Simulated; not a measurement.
# GaAs, a composed functional: a self-consistent calculation at fixed positions

Program: an electronic-structure code (development build), plane waves with its own PAW datasets. The cell matches entry 9008845 of the Crystallography Open Database, at 1.016 times its volume per atom.

## Input

Lengths are in Å, energies in eV and positions fractional. Keys for the starting density, mixing and convergence are left out.

```yaml
crystal:
  lattice:
    - [0.0, 2.842043, 2.842043]
    - [2.842043, 0.0, 2.842043]
    - [2.842043, 2.842043, 0.0]
  atoms:
    - { symbol: Ga, position: [0.0, 0.0, 0.0] }
    - { symbol: As, position: [0.25, 0.25, 0.25] }
kpoints:
  mp_grid: { grid: [6, 6, 6], shift: [0.0, 0.0, 0.0] }
magnetization:
  spin_polarized: false
scf:
  occupations: { method: cold, width: 0.129 }
  lower_state_search: "off"
hamiltonian:
  pseudopotentials: { kind: paw }
  xc:
    exchange: { pbe: { weight: 1.0, kappa: 1.203, mu: 0.2652 } }
    correlation: pbe
basis:
  ecutwfc: 420
```

## Result

- Free energy: -8692.9721 eV per cell, -4346.4860 eV per atom (its zero depends on the PAW datasets)
- Energy extrapolated to zero smearing: -8692.9721 eV per cell
- Valence electrons: 28
- k-points at the start of the run: 16
- Spin: not polarised

Electrons near each atom are the smooth valence density's integral over a sphere (radii in Å: Ga 1.40, As 1.40). The spheres may overlap, only waves up to 11 Å⁻¹ are summed, and the values aren't ionic charges.

| Atom | Electrons |
|---|---|
| Ga 1 | 12.17 |
| As 2 | 14.27 |

Long-wave Fourier components of the smooth valence density, as its integral over the cell times exp(-iG·r), in electrons:

| h k l | d, Å | Re | Im |
|---|---|---|---|
| 0 0 1 | 3.282 | 9.51 | -10.7 |
| 0 1 0 | 3.282 | 9.51 | -10.7 |
| 1 0 0 | 3.282 | 9.51 | -10.7 |
| 1 1 1 | 3.282 | 9.51 | 10.7 |
| 0 1 1 | 2.842 | -0.92 | 0.00 |
| 1 0 1 | 2.842 | -0.92 | 0.00 |
| 1 1 0 | 2.842 | -0.92 | 0.00 |
| 0 1 -1 | 2.010 | 14.1 | 0.00 |
| 1 0 -1 | 2.010 | 14.1 | 0.00 |
| 1 1 2 | 2.010 | 14.1 | 0.00 |
| 1 2 1 | 2.010 | 14.1 | 0.00 |
| 1 -1 0 | 2.010 | 14.1 | 0.00 |
| 2 1 1 | 2.010 | 14.1 | 0.00 |
| 0 1 2 | 1.714 | 6.05 | 5.96 |

This state isn't known to be the ground state.
